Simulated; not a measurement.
# Ag4Cd2Er2Li2Rh2F12, PBE: a self-consistent calculation at fixed positions

Program: an electronic-structure code (development build), plane waves with its own PAW datasets. The cell is a stack of two films. It was generated, and needn't be a real material.

## Input

Lengths are in Å, energies in eV and positions fractional. Keys for the starting density, mixing and convergence are left out.

```yaml
crystal:
  lattice:
    - [5.053942, 0.077896, 0.006725]
    - [2.59443, 4.336248, 0.108236]
    - [0.024618, 0.443303, 17.534524]
  atoms:
    - { symbol: Ag, position: [0.834017, 0.409231, 0.083571] }
    - { symbol: Ag, position: [0.505944, 0.088543, 0.296367] }
    - { symbol: Ag, position: [0.14199, 0.752938, 0.197201] }
    - { symbol: Ag, position: [0.810732, 0.454026, 0.39412] }
    - { symbol: Cd, position: [0.19044, 0.781867, 0.02359] }
    - { symbol: Cd, position: [0.827857, 0.424767, 0.243984] }
    - { symbol: Er, position: [0.510909, 0.094704, 0.125189], spin: 3.0 }
    - { symbol: Er, position: [0.207872, 0.720612, 0.358823], spin: -3.0 }
    - { symbol: Li, position: [0.588039, 0.256578, 0.608068] }
    - { symbol: Li, position: [0.272367, 0.912141, 0.862534] }
    - { symbol: Rh, position: [0.301032, 0.930045, 0.481578], spin: 1.0 }
    - { symbol: Rh, position: [0.988688, 0.564252, 0.749232], spin: -1.0 }
    - { symbol: F, position: [0.28337, 0.522904, 0.681067] }
    - { symbol: F, position: [0.90038, 0.219949, 0.940362] }
    - { symbol: F, position: [0.617334, 0.938879, 0.670562] }
    - { symbol: F, position: [0.392801, 0.533401, 0.944403] }
    - { symbol: F, position: [0.984975, 0.273404, 0.68655] }
    - { symbol: F, position: [0.653122, 0.907545, 0.932902] }
    - { symbol: F, position: [0.020387, 0.892348, 0.551866] }
    - { symbol: F, position: [0.667443, 0.618672, 0.809804] }
    - { symbol: F, position: [0.549383, 0.592027, 0.557703] }
    - { symbol: F, position: [0.307386, 0.176388, 0.807494] }
    - { symbol: F, position: [0.286498, 0.23256, 0.547933] }
    - { symbol: F, position: [0.955906, 0.868505, 0.812185] }
kpoints:
  mp_grid: { grid: [4, 4, 1], shift: [0.0, 0.0, 0.5] }
magnetization:
  spin_polarized: true
scf:
  occupations: { method: fermi_dirac }
hamiltonian:
  pseudopotentials: { kind: paw }
  xc: pbe
total_charge: 1
basis:
  ecutwfc: 420
```

## Result

- Free energy: -93960.5474 eV per cell, -3915.0228 eV per atom (its zero depends on the PAW datasets)
- Energy extrapolated to zero smearing: -93960.2365 eV per cell
- Valence electrons: 283
- k-points at the start of the run: 10
- Spin: collinear

Electrons near each atom are the smooth valence density's integral over a sphere (radii in Å: Ag 1.40, Cd 1.40, Er 1.40, Li 1.40, Rh 1.40, F 0.96). The spheres may overlap, only waves up to 11 Å⁻¹ are summed, and the values aren't ionic charges. The spin moments are the program's own, from other spheres that don't overlap.

| Atom | Electrons | Spin moment, μB |
|---|---|---|
| Ag 1 | 17.99 | 0.00 |
| Ag 2 | 18.02 | 0.00 |
| Ag 3 | 18.05 | 0.00 |
| Ag 4 | 18.09 | 0.00 |
| Cd 5 | 19.04 | 0.00 |
| Cd 6 | 18.78 | 0.00 |
| Er 7 | 19.84 | 2.48 |
| Er 8 | 20.04 | -2.53 |
| Li 9 | 3.96 | 0.00 |
| Li 10 | 3.88 | 0.00 |
| Rh 11 | 16.34 | 0.24 |
| Rh 12 | 16.87 | -0.96 |
| F 13 | 6.67 | -0.19 |
| F 14 | 6.53 | -0.16 |
| F 15 | 6.56 | -0.07 |
| F 16 | 6.71 | -0.03 |
| F 17 | 6.62 | -0.17 |
| F 18 | 6.46 | -0.36 |
| F 19 | 6.60 | 0.04 |
| F 20 | 6.66 | -0.19 |
| F 21 | 6.65 | 0.02 |
| F 22 | 6.63 | -0.08 |
| F 23 | 6.63 | 0.09 |
| F 24 | 6.66 | -0.17 |

Long-wave Fourier components of the smooth valence density, as its integral over the cell times exp(-iG·r), in electrons:

| h k l | d, Å | Re | Im |
|---|---|---|---|
| 0 0 1 | 17.518 | 5.31 | -39.5 |
| 0 0 2 | 8.759 | -18.1 | -3.33 |
| 0 0 3 | 5.840 | 6.90 | -18.7 |
| 1 1 0 | 4.414 | 6.41 | -16.5 |
| 0 0 4 | 4.380 | 7.73 | -14.0 |
| 1 1 1 | 4.308 | -2.65 | -5.04 |
| 1 0 0 | 4.296 | 11.4 | -12.8 |
| 0 1 0 | 4.292 | -10.6 | 20.0 |
| 1 1 -1 | 4.253 | 13.3 | 34.4 |
| 0 1 1 | 4.217 | -1.13 | -3.49 |
| 1 0 -1 | 4.195 | 2.21 | 3.98 |
| 1 0 1 | 4.150 | 7.15 | 22.6 |
| 0 1 -1 | 4.122 | 4.59 | -0.55 |
| 1 1 2 | 3.985 | 50.5 | -15.2 |

This state isn't known to be the ground state. An open f shell has many self-consistent states, and a run often ends in a higher one.
